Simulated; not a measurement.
# WBa2ZnSe6, PBE: a self-consistent calculation at fixed positions

Program: an electronic-structure code (development build), plane waves with its own PAW datasets. The cell is a known structure type with other elements put in, at an estimated volume. It was generated, and needn't be a real material.

## Input

Lengths are in Å, energies in eV and positions fractional. Keys for the starting density, mixing and convergence are left out.

```yaml
crystal:
  lattice:
    - [0.0, 4.943778, 4.943778]
    - [4.943778, 0.0, 4.943778]
    - [4.943778, 4.943778, 0.0]
  atoms:
    - { symbol: W, position: [0.0, 0.0, 0.0] }
    - { symbol: Ba, position: [0.25, 0.25, 0.25] }
    - { symbol: Ba, position: [0.75, 0.75, 0.75] }
    - { symbol: Zn, position: [0.5, 0.5, 0.5] }
    - { symbol: Se, position: [0.776, 0.224, 0.224] }
    - { symbol: Se, position: [0.224, 0.776, 0.224] }
    - { symbol: Se, position: [0.224, 0.776, 0.776] }
    - { symbol: Se, position: [0.776, 0.224, 0.776] }
    - { symbol: Se, position: [0.224, 0.224, 0.776] }
    - { symbol: Se, position: [0.776, 0.776, 0.224] }
kpoints:
  mp_grid: { grid: [3, 3, 3], shift: [0.0, 0.0, 0.0] }
magnetization:
  spin_polarized: false
scf:
  occupations: { method: gaussian, width: 0.0398 }
  lower_state_search: "off"
hamiltonian:
  pseudopotentials: { kind: paw }
  xc: pbe
basis:
  ecutwfc: 420
```

## Result

- Free energy: -58419.7531 eV per cell, -5841.9753 eV per atom (its zero depends on the PAW datasets)
- Energy extrapolated to zero smearing: -58419.7488 eV per cell
- Valence electrons: 142
- k-points at the start of the run: 4
- Spin: not polarised

Electrons near each atom are the smooth valence density's integral over a sphere (radii in Å: W 1.40, Ba 1.40, Zn 1.40, Se 1.40). The spheres may overlap, only waves up to 11 Å⁻¹ are summed, and the values aren't ionic charges.

| Atom | Electrons |
|---|---|
| W 1 | 13.74 |
| Ba 2 | 7.32 |
| Ba 3 | 7.32 |
| Zn 4 | 10.96 |
| Se 5 | 15.45 |
| Se 6 | 15.45 |
| Se 7 | 15.45 |
| Se 8 | 15.45 |
| Se 9 | 15.45 |
| Se 10 | 15.45 |

Long-wave Fourier components of the smooth valence density, as its integral over the cell times exp(-iG·r), in electrons:

| h k l | d, Å | Re | Im |
|---|---|---|---|
| 0 0 1 | 5.709 | 14.7 | 0.00 |
| 0 1 0 | 5.709 | 14.7 | 0.00 |
| 1 0 0 | 5.709 | 14.7 | 0.00 |
| 1 1 1 | 5.709 | 14.7 | 0.00 |
| 0 1 1 | 4.944 | 37.2 | 0.00 |
| 1 0 1 | 4.944 | 37.2 | 0.00 |
| 1 1 0 | 4.944 | 37.2 | 0.00 |
| 0 1 -1 | 3.496 | 4.76 | 0.00 |
| 1 0 -1 | 3.496 | 4.76 | 0.00 |
| 1 1 2 | 3.496 | 4.76 | 0.00 |
| 1 2 1 | 3.496 | 4.76 | 0.00 |
| 1 -1 0 | 3.496 | 4.76 | 0.00 |
| 2 1 1 | 3.496 | 4.76 | 0.00 |
| 0 1 2 | 2.981 | -4.18 | 0.00 |

This state isn't known to be the ground state.
